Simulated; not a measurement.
# Pt4Ga8, r2SCAN: a self-consistent calculation at fixed positions

Program: an electronic-structure code (development build), plane waves with its own PAW datasets. The cell is strained, with displaced atoms. It was generated, and needn't be a real material.

## Input

Lengths are in Å, energies in eV and positions fractional. Keys for the starting density, mixing and convergence are left out.

```yaml
crystal:
  lattice:
    - [-6.080674, -0.115483, -0.197947]
    - [0.197947, -0.168362, 5.672651]
    - [-2.82588, 5.64336, 2.56899]
  atoms:
    - { symbol: Pt, position: [0.982486, 0.074615, 0.033201] }
    - { symbol: Pt, position: [0.52179, 0.536109, 0.981815] }
    - { symbol: Pt, position: [0.229738, 0.79106, 0.521535] }
    - { symbol: Pt, position: [0.77331, 0.35068, 0.478574] }
    - { symbol: Ga, position: [0.583593, 0.067826, 0.302714] }
    - { symbol: Ga, position: [0.147334, 0.624882, 0.265171] }
    - { symbol: Ga, position: [0.825315, 0.907533, 0.71479] }
    - { symbol: Ga, position: [0.327909, 0.350444, 0.802405] }
    - { symbol: Ga, position: [0.853145, 0.37566, 0.764705] }
    - { symbol: Ga, position: [0.474197, 0.93164, 0.688731] }
    - { symbol: Ga, position: [0.629509, 0.605632, 0.24415] }
    - { symbol: Ga, position: [0.13632, 0.111966, 0.232942] }
kpoints:
  mp_grid: { grid: [4, 4, 3], shift: [0.5, 0.0, 0.0] }
magnetization:
  spin_polarized: false
scf:
  occupations: { method: fermi_dirac }
  lower_state_search: "off"
hamiltonian:
  pseudopotentials: { kind: paw }
  xc: r2scan
basis:
  ecutwfc: 500
```

## Result

- Free energy: -80468.6673 eV per cell, -6705.7223 eV per atom (its zero depends on the PAW datasets)
- Energy extrapolated to zero smearing: -80468.5987 eV per cell
- Valence electrons: 176
- k-points at the start of the run: 24
- Spin: not polarised

Electrons near each atom are the smooth valence density's integral over a sphere (radii in Å: Pt 1.40, Ga 1.40). The spheres may overlap, only waves up to 11 Å⁻¹ are summed, and the values aren't ionic charges.

| Atom | Electrons |
|---|---|
| Pt 1 | 17.77 |
| Pt 2 | 17.50 |
| Pt 3 | 17.46 |
| Pt 4 | 17.57 |
| Ga 5 | 12.69 |
| Ga 6 | 12.43 |
| Ga 7 | 12.46 |
| Ga 8 | 12.63 |
| Ga 9 | 12.58 |
| Ga 10 | 12.59 |
| Ga 11 | 12.53 |
| Ga 12 | 13.17 |

Long-wave Fourier components of the smooth valence density, as its integral over the cell times exp(-iG·r), in electrons:

| h k l | d, Å | Re | Im |
|---|---|---|---|
| 0 0 1 | 5.774 | -5.42 | -2.48 |
| 1 0 0 | 5.466 | -3.62 | 7.34 |
| 1 0 1 | 5.280 | -6.65 | -7.33 |
| 0 1 0 | 5.205 | 0.68 | -4.19 |
| 0 1 1 | 4.962 | -3.24 | -11.9 |
| 1 -1 0 | 4.287 | -0.78 | 4.50 |
| 1 1 1 | 4.001 | -1.04 | -10.9 |
| 1 -1 1 | 3.469 | 47.1 | 13.5 |
| 1 -1 -1 | 3.415 | 59.6 | 17.6 |
| 1 1 0 | 3.403 | 28.0 | -17.4 |
| 1 0 -1 | 3.314 | 7.48 | 2.68 |
| 0 1 -1 | 3.276 | -10.0 | -10.4 |
| 1 0 2 | 3.190 | 2.23 | -9.84 |
| 1 1 2 | 3.185 | 38.4 | -18.3 |

This state isn't known to be the ground state.
